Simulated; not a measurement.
# LiSi3Pd, a composed functional: a self-consistent calculation at fixed positions

Program: an electronic-structure code (development build), plane waves with its own PAW datasets. The cell is strained, with displaced atoms. It was generated, and needn't be a real material.

## Input

Lengths are in Å, energies in eV and positions fractional. Keys for the starting density, mixing and convergence are left out.

```yaml
crystal:
  lattice:
    - [-0.001335, 4.097713, 0.004605]
    - [4.091392, -0.001335, 0.003028]
    - [2.041179, 2.042334, -5.196298]
  atoms:
    - { symbol: Li, position: [0.594257, 0.624153, 0.750863] }
    - { symbol: Si, position: [0.749696, 0.25575, 0.489394] }
    - { symbol: Si, position: [0.230818, 0.756881, 0.488435] }
    - { symbol: Pd, position: [0.999682, 0.989541, 0.998332] }
    - { symbol: Si, position: [0.389937, 0.374105, 0.210875] }
kpoints:
  mp_grid: { grid: [5, 5, 4], shift: [0.5, 0.0, 0.5] }
magnetization:
  spin_polarized: false
scf:
  occupations: { method: gaussian, width: 0.2507 }
  lower_state_search: "off"
hamiltonian:
  pseudopotentials: { kind: paw }
  xc: { exchange: { slater: 0.29, pbe: 0.71 }, correlation: lda }
basis:
  ecutwfc: 420
```

## Result

- Free energy: -9090.1459 eV per cell, -1818.0292 eV per atom (its zero depends on the PAW datasets)
- Energy extrapolated to zero smearing: -9090.1031 eV per cell
- Valence electrons: 33
- k-points at the start of the run: 50
- Spin: not polarised

Electrons near each atom are the smooth valence density's integral over a sphere (radii in Å: Li 1.40, Si 1.40, Pd 1.40). The spheres may overlap, only waves up to 11 Å⁻¹ are summed, and the values aren't ionic charges.

| Atom | Electrons |
|---|---|
| Li 1 | 3.18 |
| Si 2 | 3.17 |
| Si 3 | 3.19 |
| Pd 4 | 16.98 |
| Si 5 | 3.33 |

Long-wave Fourier components of the smooth valence density, as its integral over the cell times exp(-iG·r), in electrons:

| h k l | d, Å | Re | Im |
|---|---|---|---|
| 0 0 1 | 5.200 | 10.9 | -0.26 |
| 1 0 0 | 3.815 | 10.7 | 0.08 |
| 1 0 1 | 3.809 | 10.7 | -0.57 |
| 0 1 0 | 3.809 | 10.8 | 1.13 |
| 0 1 1 | 3.805 | 10.5 | 0.42 |
| 1 -1 0 | 2.896 | 12.2 | -0.69 |
| 1 1 1 | 2.894 | 12.2 | 1.23 |
| 1 0 -1 | 2.650 | 11.7 | 0.73 |
| 0 1 -1 | 2.647 | 12.1 | 1.26 |
| 1 0 2 | 2.644 | 12.3 | -0.11 |
| 0 1 2 | 2.643 | 11.9 | 0.34 |
| 0 0 2 | 2.600 | 9.33 | 0.14 |
| 1 1 0 | 2.532 | 11.5 | -0.39 |
| 1 -1 -1 | 2.531 | 11.6 | -1.82 |

This state isn't known to be the ground state.
